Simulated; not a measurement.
# Se4Hg4, a composed functional: a self-consistent calculation at fixed positions

Program: an electronic-structure code (development build), plane waves with its own PAW datasets. The cell is strained, with displaced atoms. It was generated, and needn't be a real material.

## Input

Lengths are in Å, energies in eV and positions fractional. Keys for the starting density, mixing and convergence are left out.

```yaml
crystal:
  lattice:
    - [-3.023645, 0.006653, 3.013392]
    - [3.027124, -6.021144, 3.003565]
    - [3.023574, 6.0309, 3.026627]
  atoms:
    - { symbol: Se, position: [0.952832, 0.113862, 0.378856] }
    - { symbol: Se, position: [0.029051, 0.643411, 0.909408] }
    - { symbol: Se, position: [0.45239, 0.100565, 0.85476] }
    - { symbol: Se, position: [0.48686, 0.608837, 0.37339] }
    - { symbol: Hg, position: [0.999468, 0.985751, 0.956977] }
    - { symbol: Hg, position: [0.022693, 0.485642, 0.466865] }
    - { symbol: Hg, position: [0.521079, 0.030415, 0.500787] }
    - { symbol: Hg, position: [0.503359, 0.487253, 0.993829] }
kpoints:
  mp_grid: { grid: [4, 3, 3], shift: [0.0, 0.5, 0.0] }
magnetization:
  spin_polarized: false
scf:
  occupations: { method: fermi_dirac }
  lower_state_search: "off"
hamiltonian:
  pseudopotentials: { kind: paw }
  xc: { exchange: rpw86, correlation: lda }
basis:
  ecutwfc: 420
```

## Result

- Free energy: -78118.7001 eV per cell, -9764.8375 eV per atom (its zero depends on the PAW datasets)
- Energy extrapolated to zero smearing: -78118.6947 eV per cell
- Valence electrons: 144
- k-points at the start of the run: 19
- Spin: not polarised

Electrons near each atom are the smooth valence density's integral over a sphere (radii in Å: Se 1.40, Hg 1.40). The spheres may overlap, only waves up to 11 Å⁻¹ are summed, and the values aren't ionic charges.

| Atom | Electrons |
|---|---|
| Se 1 | 15.33 |
| Se 2 | 15.16 |
| Se 3 | 15.28 |
| Se 4 | 15.18 |
| Hg 5 | 18.78 |
| Hg 6 | 18.69 |
| Hg 7 | 18.82 |
| Hg 8 | 18.65 |

Long-wave Fourier components of the smooth valence density, as its integral over the cell times exp(-iG·r), in electrons:

| h k l | d, Å | Re | Im |
|---|---|---|---|
| 0 0 1 | 6.977 | 0.15 | 0.77 |
| 0 1 0 | 6.962 | 2.09 | -2.35 |
| 0 1 -1 | 6.026 | -1.20 | -2.70 |
| 0 1 1 | 4.271 | -1.16 | 19.9 |
| 1 0 0 | 4.269 | -0.15 | -3.23 |
| 1 -1 0 | 3.647 | -0.92 | 0.77 |
| 1 0 -1 | 3.643 | -2.49 | -3.63 |
| 1 0 1 | 3.640 | 8.14 | -7.30 |
| 0 1 -2 | 3.639 | -4.51 | -1.40 |
| 0 2 -1 | 3.632 | -0.95 | 7.58 |
| 1 1 0 | 3.632 | 4.67 | 10.3 |
| 1 -1 1 | 3.489 | 57.6 | -44.4 |
| 0 0 2 | 3.488 | 54.8 | 59.8 |
| 0 2 0 | 3.481 | 59.0 | -44.4 |

This state isn't known to be the ground state.
